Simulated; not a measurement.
# Ge3Ag3Zr3, a composed functional: a self-consistent calculation at fixed positions

Program: an electronic-structure code (development build), plane waves with its own PAW datasets. The cell is a known structure type with other elements put in, at an estimated volume. It was generated, and needn't be a real material.

## Input

Lengths are in Å, energies in eV and positions fractional. Keys for the starting density, mixing and convergence are left out.

```yaml
crystal:
  lattice:
    - [3.334213, 5.775026, 0.0]
    - [-3.334213, 5.775026, 0.0]
    - [0.0, 0.0, 3.93784]
  atoms:
    - { symbol: Ge, position: [0.0, 0.0, 0.0] }
    - { symbol: Ag, position: [0.24925, 0.75075, 0.5] }
    - { symbol: Ag, position: [0.75075, 0.0, 0.5] }
    - { symbol: Ag, position: [0.0, 0.24925, 0.5] }
    - { symbol: Zr, position: [0.58268, 0.41732, 0.0] }
    - { symbol: Zr, position: [0.41732, 0.0, 0.0] }
    - { symbol: Zr, position: [0.0, 0.58268, 0.0] }
    - { symbol: Ge, position: [0.3333, 0.3334, 0.5] }
    - { symbol: Ge, position: [0.6667, 0.6666, 0.5] }
kpoints:
  mp_grid: { grid: [3, 3, 5], shift: [0.0, 0.0, 0.0] }
magnetization:
  spin_polarized: false
scf:
  occupations: { method: fermi_dirac }
  lower_state_search: "off"
hamiltonian:
  pseudopotentials: { kind: paw }
  xc: { exchange: { pbe: 0.57, slater: 0.43 }, correlation: lda }
basis:
  ecutwfc: 420
```

## Result

- Free energy: -48028.3112 eV per cell, -5336.4790 eV per atom (its zero depends on the PAW datasets)
- Energy extrapolated to zero smearing: -48028.2240 eV per cell
- Valence electrons: 135
- k-points at the start of the run: 12
- Spin: not polarised

Electrons near each atom are the smooth valence density's integral over a sphere (radii in Å: Ge 1.40, Ag 1.40, Zr 1.40). The spheres may overlap, only waves up to 11 Å⁻¹ are summed, and the values aren't ionic charges.

| Atom | Electrons |
|---|---|
| Ge 1 | 13.46 |
| Ag 2 | 18.50 |
| Ag 3 | 18.50 |
| Ag 4 | 18.50 |
| Zr 5 | 10.09 |
| Zr 6 | 10.09 |
| Zr 7 | 10.09 |
| Ge 8 | 13.47 |
| Ge 9 | 13.47 |

Long-wave Fourier components of the smooth valence density, as its integral over the cell times exp(-iG·r), in electrons:

| h k l | d, Å | Re | Im |
|---|---|---|---|
| 0 1 0 | 5.775 | 9.83 | 0.00 |
| 1 0 0 | 5.775 | 9.85 | 0.00 |
| 1 1 0 | 5.775 | 9.85 | 0.00 |
| 0 0 1 | 3.938 | -32.2 | 0.00 |
| 1 2 0 | 3.334 | 9.35 | 14.6 |
| 1 -1 0 | 3.334 | 9.35 | 14.6 |
| 2 1 0 | 3.334 | 9.35 | -14.6 |
| 0 1 1 | 3.253 | 2.12 | 0.00 |
| 0 1 -1 | 3.253 | 2.12 | 0.00 |
| 1 0 1 | 3.253 | 2.11 | 0.00 |
| 1 0 -1 | 3.253 | 2.11 | 0.00 |
| 1 1 1 | 3.253 | 2.11 | 0.00 |
| 1 1 -1 | 3.253 | 2.11 | 0.00 |
| 0 2 0 | 2.888 | -0.94 | 0.00 |

This state isn't known to be the ground state.
